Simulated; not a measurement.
# Pd2Cr4O8, a composed functional: a self-consistent calculation at fixed positions

Program: an electronic-structure code (development build), plane waves with its own PAW datasets. The cell is a known structure type with other elements put in, at an estimated volume. It was generated, and needn't be a real material.

## Input

Lengths are in Å, energies in eV and positions fractional. Keys for the starting density, mixing and convergence are left out.

```yaml
crystal:
  lattice:
    - [-3.0049005, 3.0049005, 3.87795498]
    - [3.0049005, -3.0049005, 3.87795498]
    - [3.0049005, 3.0049005, -3.87795498]
  atoms:
    - { symbol: Pd, position: [0.625, 0.375, 0.25] }
    - { symbol: Pd, position: [0.375, 0.625, 0.75] }
    - { symbol: Cr, position: [0.0, 0.0, 0.0] }
    - { symbol: Cr, position: [0.0, 0.5, 0.0] }
    - { symbol: Cr, position: [0.5, 0.0, 0.5] }
    - { symbol: Cr, position: [0.0, 0.0, 0.5] }
    - { symbol: O, position: [0.78867, 0.25374, 0.53493] }
    - { symbol: O, position: [0.25374, 0.21881, 0.46507] }
    - { symbol: O, position: [0.21881, 0.25374, 0.96507] }
    - { symbol: O, position: [0.25374, 0.78867, 0.03493] }
    - { symbol: O, position: [0.21133, 0.74626, 0.46507] }
    - { symbol: O, position: [0.74626, 0.21133, 0.96507] }
    - { symbol: O, position: [0.78119, 0.74626, 0.03493] }
    - { symbol: O, position: [0.74626, 0.78119, 0.53493] }
kpoints:
  mp_grid: { grid: [4, 4, 4], shift: [0.5, 0.5, 0.5] }
magnetization:
  spin_polarized: false
scf:
  occupations: { method: fermi_dirac, width: 0.0207 }
  lower_state_search: "off"
hamiltonian:
  pseudopotentials: { kind: paw }
  xc: { exchange: { slater: 0.61, rpw86: 0.39 }, correlation: lyp }
basis:
  ecutwfc: 420
```

## Result

- Free energy: -31571.6440 eV per cell, -2255.1174 eV per atom (its zero depends on the PAW datasets)
- Energy extrapolated to zero smearing: -31571.6283 eV per cell
- Valence electrons: 140
- k-points at the start of the run: 11
- Spin: not polarised

Electrons near each atom are the smooth valence density's integral over a sphere (radii in Å: Pd 1.40, Cr 1.40, O 0.95). The spheres may overlap, only waves up to 11 Å⁻¹ are summed, and the values aren't ionic charges.

| Atom | Electrons |
|---|---|
| Pd 1 | 17.85 |
| Pd 2 | 17.85 |
| Cr 3 | 14.28 |
| Cr 4 | 14.28 |
| Cr 5 | 14.28 |
| Cr 6 | 14.28 |
| O 7 | 5.75 |
| O 8 | 5.75 |
| O 9 | 5.75 |
| O 10 | 5.75 |
| O 11 | 5.75 |
| O 12 | 5.75 |
| O 13 | 5.75 |
| O 14 | 5.75 |

Long-wave Fourier components of the smooth valence density, as its integral over the cell times exp(-iG·r), in electrons:

| h k l | d, Å | Re | Im |
|---|---|---|---|
| 0 1 0 | 4.750 | 6.28 | 0.00 |
| 0 1 -1 | 4.750 | -6.28 | 0.00 |
| 1 0 0 | 4.750 | 6.28 | 0.00 |
| 1 0 -1 | 4.750 | 6.28 | 0.00 |
| 1 -1 1 | 3.005 | -24.9 | 0.00 |
| 1 -1 -1 | 3.005 | 24.9 | 0.00 |
| 0 2 -1 | 2.865 | -21.9 | 0.00 |
| 1 1 0 | 2.865 | 21.9 | 0.00 |
| 1 1 -2 | 2.865 | -21.9 | 0.00 |
| 2 0 -1 | 2.865 | 21.9 | 0.00 |
| 0 1 1 | 2.539 | -26.9 | 0.00 |
| 0 1 -2 | 2.539 | 26.9 | 0.00 |
| 1 0 1 | 2.539 | 26.9 | 0.00 |
| 1 0 -2 | 2.539 | 26.9 | 0.00 |

This state isn't known to be the ground state.
